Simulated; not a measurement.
# Cs4Ga2As4, PBE: a self-consistent calculation at fixed positions

Program: an electronic-structure code (development build), plane waves with its own PAW datasets. The cell is a known structure type with other elements put in, then strained and with its atoms displaced. It was generated, and needn't be a real material.

## Input

Lengths are in Å, energies in eV and positions fractional. Keys for the starting density, mixing and convergence are left out.

```yaml
crystal:
  lattice:
    - [0.032072, -0.046697, 7.137568]
    - [6.965183, -3.948969, 3.628555]
    - [6.924508, 3.932661, -3.560948]
  atoms:
    - { symbol: Cs, position: [0.341993, 0.003012, 0.692481] }
    - { symbol: Cs, position: [0.641983, 0.990538, 0.295248] }
    - { symbol: Cs, position: [0.156891, 0.686439, 0.01983] }
    - { symbol: Cs, position: [0.845245, 0.294163, 0.991573] }
    - { symbol: Ga, position: [0.266105, 0.496843, 0.51485] }
    - { symbol: Ga, position: [0.775006, 0.466652, 0.515397] }
    - { symbol: As, position: [0.336145, 0.756658, 0.43553] }
    - { symbol: As, position: [0.682448, 0.212996, 0.572839] }
    - { symbol: As, position: [0.175903, 0.43037, 0.774444] }
    - { symbol: As, position: [0.838782, 0.568435, 0.236384] }
kpoints:
  mp_grid: { grid: [4, 3, 3], shift: [0.5, 0.5, 0.5] }
magnetization:
  spin_polarized: false
scf:
  occupations: { method: fermi_dirac }
  lower_state_search: "off"
hamiltonian:
  pseudopotentials: { kind: paw }
  xc: pbe
basis:
  ecutwfc: 420
```

## Result

- Free energy: -49677.2702 eV per cell, -4967.7270 eV per atom (its zero depends on the PAW datasets)
- Energy extrapolated to zero smearing: -49677.1232 eV per cell
- Valence electrons: 122
- k-points at the start of the run: 18
- Spin: not polarised

Electrons near each atom are the smooth valence density's integral over a sphere (radii in Å: Cs 1.40, Ga 1.40, As 1.40). The spheres may overlap, only waves up to 11 Å⁻¹ are summed, and the values aren't ionic charges.

| Atom | Electrons |
|---|---|
| Cs 1 | 6.69 |
| Cs 2 | 6.69 |
| Cs 3 | 6.69 |
| Cs 4 | 6.70 |
| Ga 5 | 11.93 |
| Ga 6 | 11.89 |
| As 7 | 13.93 |
| As 8 | 13.92 |
| As 9 | 13.92 |
| As 10 | 13.89 |

Long-wave Fourier components of the smooth valence density, as its integral over the cell times exp(-iG·r), in electrons:

| h k l | d, Å | Re | Im |
|---|---|---|---|
| 0 1 1 | 6.945 | 33.0 | 0.46 |
| 0 1 0 | 6.830 | -35.6 | -2.43 |
| 0 0 1 | 6.817 | -36.1 | 2.14 |
| 1 1 0 | 6.372 | 1.39 | 1.60 |
| 1 0 -1 | 6.324 | -0.39 | -0.27 |
| 1 1 -1 | 5.311 | -2.15 | -0.69 |
| 1 0 0 | 5.242 | 0.94 | -0.36 |
| 1 2 0 | 4.236 | 21.2 | -0.72 |
| 1 0 -2 | 4.202 | -23.4 | 0.00 |
| 1 1 1 | 4.195 | -25.8 | 2.29 |
| 1 -1 -1 | 4.173 | 28.0 | -2.62 |
| 0 2 1 | 3.990 | -22.9 | 0.68 |
| 0 1 2 | 3.982 | -21.9 | -1.32 |
| 0 1 -1 | 3.917 | -12.0 | 1.91 |

This state isn't known to be the ground state.
